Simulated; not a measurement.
# BPrRh3, r2SCAN: a self-consistent calculation at fixed positions

Program: an electronic-structure code (development build), plane waves with its own PAW datasets. The cell is a known structure type with other elements put in, at an estimated volume. It was generated, and needn't be a real material.

## Input

Lengths are in Å, energies in eV and positions fractional. Keys for the starting density, mixing and convergence are left out.

```yaml
crystal:
  lattice:
    - [4.254383, 0.0, 0.0]
    - [0.0, 4.254383, 0.0]
    - [0.0, 0.0, 4.254383]
  atoms:
    - { symbol: B, position: [0.5, 0.5, 0.5] }
    - { symbol: Pr, position: [0.0, 0.0, 0.0] }
    - { symbol: Rh, position: [0.0, 0.5, 0.5] }
    - { symbol: Rh, position: [0.5, 0.0, 0.5] }
    - { symbol: Rh, position: [0.5, 0.5, 0.0] }
kpoints:
  mp_grid: { grid: [4, 4, 4], shift: [0.5, 0.5, 0.5] }
magnetization:
  spin_polarized: false
scf:
  occupations: { method: fermi_dirac, width: 0.0234 }
  lower_state_search: standard
hamiltonian:
  pseudopotentials: { kind: paw }
  xc: r2scan
basis:
  ecutwfc: 500
```

## Result

- Free energy: -26353.5464 eV per cell, -5270.7093 eV per atom (its zero depends on the PAW datasets)
- Energy extrapolated to zero smearing: -26353.5250 eV per cell
- Valence electrons: 67
- k-points at the start of the run: 4
- Spin: not polarised

Electrons near each atom are the smooth valence density's integral over a sphere (radii in Å: B 1.15, Pr 1.40, Rh 1.40). The spheres may overlap, only waves up to 11 Å⁻¹ are summed, and the values aren't ionic charges.

| Atom | Electrons |
|---|---|
| B 1 | 3.24 |
| Pr 2 | 10.47 |
| Rh 3 | 16.45 |
| Rh 4 | 16.45 |
| Rh 5 | 16.45 |

Long-wave Fourier components of the smooth valence density, as its integral over the cell times exp(-iG·r), in electrons:

| h k l | d, Å | Re | Im |
|---|---|---|---|
| 0 0 1 | 4.254 | -7.18 | 0.00 |
| 0 1 0 | 4.254 | -7.18 | 0.00 |
| 1 0 0 | 4.254 | -7.18 | 0.00 |
| 0 1 1 | 3.008 | -3.90 | 0.00 |
| 0 1 -1 | 3.008 | -3.90 | 0.00 |
| 1 0 1 | 3.008 | -3.90 | 0.00 |
| 1 0 -1 | 3.008 | -3.90 | 0.00 |
| 1 1 0 | 3.008 | -3.90 | 0.00 |
| 1 -1 0 | 3.008 | -3.90 | 0.00 |
| 1 1 1 | 2.456 | 29.4 | 0.00 |
| 1 1 -1 | 2.456 | 29.4 | 0.00 |
| 1 -1 1 | 2.456 | 29.4 | 0.00 |
| 1 -1 -1 | 2.456 | 29.4 | 0.00 |
| 0 0 2 | 2.127 | 25.3 | 0.00 |

This state isn't known to be the ground state.
